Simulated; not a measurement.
# Ag4Ca2, PBE: a self-consistent calculation at fixed positions

Program: an electronic-structure code (development build), plane waves with its own PAW datasets. The cell is strained, with displaced atoms. It was generated, and needn't be a real material.

## Input

Lengths are in Å, energies in eV and positions fractional. Keys for the starting density, mixing and convergence are left out.

```yaml
crystal:
  lattice:
    - [0.004881, 4.863609, 0.122752]
    - [3.773643, -2.321267, 4.056983]
    - [3.520211, 2.328838, -3.826596]
  atoms:
    - { symbol: Ag, position: [0.338882, 0.268173, 0.090681] }
    - { symbol: Ag, position: [0.337304, 0.881577, 0.707943] }
    - { symbol: Ag, position: [0.653034, 0.135154, 0.282736] }
    - { symbol: Ag, position: [0.675297, 0.729917, 0.901877] }
    - { symbol: Ca, position: [0.894182, 0.628558, 0.351096] }
    - { symbol: Ca, position: [0.112285, 0.349089, 0.644262] }
kpoints:
  mp_grid: { grid: [4, 3, 4], shift: [0.5, 0.5, 0.0] }
magnetization:
  spin_polarized: false
scf:
  occupations: { method: fermi_dirac, width: 0.0362 }
  lower_state_search: "off"
hamiltonian:
  pseudopotentials: { kind: paw }
  xc: pbe
basis:
  ecutwfc: 420
```

## Result

- Free energy: -33996.6697 eV per cell, -5666.1116 eV per atom (its zero depends on the PAW datasets)
- Energy extrapolated to zero smearing: -33996.6602 eV per cell
- Valence electrons: 96
- k-points at the start of the run: 24
- Spin: not polarised

Electrons near each atom are the smooth valence density's integral over a sphere (radii in Å: Ag 1.40, Ca 1.40). The spheres may overlap, only waves up to 11 Å⁻¹ are summed, and the values aren't ionic charges.

| Atom | Electrons |
|---|---|
| Ag 1 | 18.10 |
| Ag 2 | 18.08 |
| Ag 3 | 18.13 |
| Ag 4 | 18.06 |
| Ca 5 | 8.45 |
| Ca 6 | 8.42 |

Long-wave Fourier components of the smooth valence density, as the integral over the cell of the density times exp(-iG·r), in electrons:

| h k l | d, Å | Re | Im |
|---|---|---|---|
| 0 1 0 | 5.561 | 9.05 | -1.97 |
| 0 0 1 | 5.218 | 10.1 | 0.28 |
| 1 0 0 | 4.250 | -20.9 | -0.07 |
| 1 -1 1 | 4.059 | 18.2 | 1.79 |
| 1 -1 0 | 4.043 | -1.76 | -3.85 |
| 1 0 1 | 4.041 | 1.85 | 2.25 |
| 0 1 -1 | 3.993 | 26.4 | -1.72 |
| 0 1 1 | 3.641 | -30.5 | 1.13 |
| 1 1 0 | 2.959 | -25.4 | 0.11 |
| 1 0 -1 | 2.852 | -25.0 | 0.21 |
| 1 -2 1 | 2.830 | 20.0 | -3.57 |
| 1 1 1 | 2.812 | 21.3 | 0.75 |
| 0 2 0 | 2.780 | -25.7 | -0.47 |
| 1 -2 0 | 2.756 | -20.7 | -1.72 |

This state isn't known to be the ground state.
